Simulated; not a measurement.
# Zn4O6C2, a composed functional: a self-consistent calculation at fixed positions

Program: an electronic-structure code (development build), plane waves with its own PAW datasets. The cell is a known structure type with other elements put in, at an estimated volume. It was generated, and needn't be a real material.

## Input

Lengths are in Å, energies in eV and positions fractional. Keys for the starting density, mixing and convergence are left out.

```yaml
crystal:
  lattice:
    - [4.608725, 0.0, 0.0]
    - [0.0, 9.074021, 0.0]
    - [-0.105748, 0.0, 3.089993]
  atoms:
    - { symbol: Zn, position: [0.2109, 0.0781, 0.2191] }
    - { symbol: Zn, position: [0.7891, 0.5781, 0.7809] }
    - { symbol: Zn, position: [0.7891, 0.9219, 0.7809] }
    - { symbol: Zn, position: [0.2109, 0.4219, 0.2191] }
    - { symbol: O, position: [0.982, 0.25, 0.889] }
    - { symbol: O, position: [0.018, 0.75, 0.111] }
    - { symbol: O, position: [0.39, 0.6342, 0.334] }
    - { symbol: O, position: [0.61, 0.1342, 0.666] }
    - { symbol: O, position: [0.61, 0.3658, 0.666] }
    - { symbol: O, position: [0.39, 0.8658, 0.334] }
    - { symbol: C, position: [0.27, 0.75, 0.261] }
    - { symbol: C, position: [0.73, 0.25, 0.739] }
kpoints:
  mp_grid: { grid: [4, 2, 6], shift: [0.5, 0.0, 0.5] }
magnetization:
  spin_polarized: false
scf:
  occupations: { method: fermi_dirac }
  lower_state_search: "off"
hamiltonian:
  pseudopotentials: { kind: paw }
  xc:
    exchange: { pbe: { weight: 1.0, kappa: 1.079, mu: 0.2758 } }
    correlation: pbesol
basis:
  ecutwfc: 420
```

## Result

- Free energy: -17358.4904 eV per cell, -1446.5409 eV per atom (its zero depends on the PAW datasets)
- Energy extrapolated to zero smearing: -17358.4631 eV per cell
- Valence electrons: 92
- k-points at the start of the run: 24
- Spin: not polarised

Electrons near each atom are the smooth valence density's integral over a sphere (radii in Å: Zn 1.40, O 0.95, C 1.06). The spheres may overlap, only waves up to 11 Å⁻¹ are summed, and the values aren't ionic charges.

| Atom | Electrons |
|---|---|
| Zn 1 | 11.13 |
| Zn 2 | 11.13 |
| Zn 3 | 11.13 |
| Zn 4 | 11.13 |
| O 5 | 6.09 |
| O 6 | 6.09 |
| O 7 | 6.12 |
| O 8 | 6.12 |
| O 9 | 6.12 |
| O 10 | 6.12 |
| C 11 | 6.90 |
| C 12 | 6.90 |

Long-wave Fourier components of the smooth valence density, as its integral over the cell times exp(-iG·r), in electrons:

| h k l | d, Å | Re | Im |
|---|---|---|---|
| 1 0 0 | 4.606 | 3.58 | 0.00 |
| 0 2 0 | 4.537 | 3.72 | 0.00 |
| 1 1 0 | 4.107 | -1.32 | 0.00 |
| 1 -1 0 | 4.107 | 1.32 | 0.00 |
| 1 2 0 | 3.232 | -2.02 | 0.00 |
| 1 -2 0 | 3.232 | -2.02 | 0.00 |
| 0 0 1 | 3.090 | 4.04 | 0.00 |
| 0 1 1 | 2.925 | 5.80 | 0.00 |
| 0 1 -1 | 2.925 | -5.80 | 0.00 |
| 1 0 -1 | 2.608 | 56.5 | 0.00 |
| 0 2 1 | 2.554 | -1.63 | 0.00 |
| 0 2 -1 | 2.554 | -1.63 | 0.00 |
| 1 3 0 | 2.528 | -27.7 | 0.00 |
| 1 -3 0 | 2.528 | 27.7 | 0.00 |

This state isn't known to be the ground state.
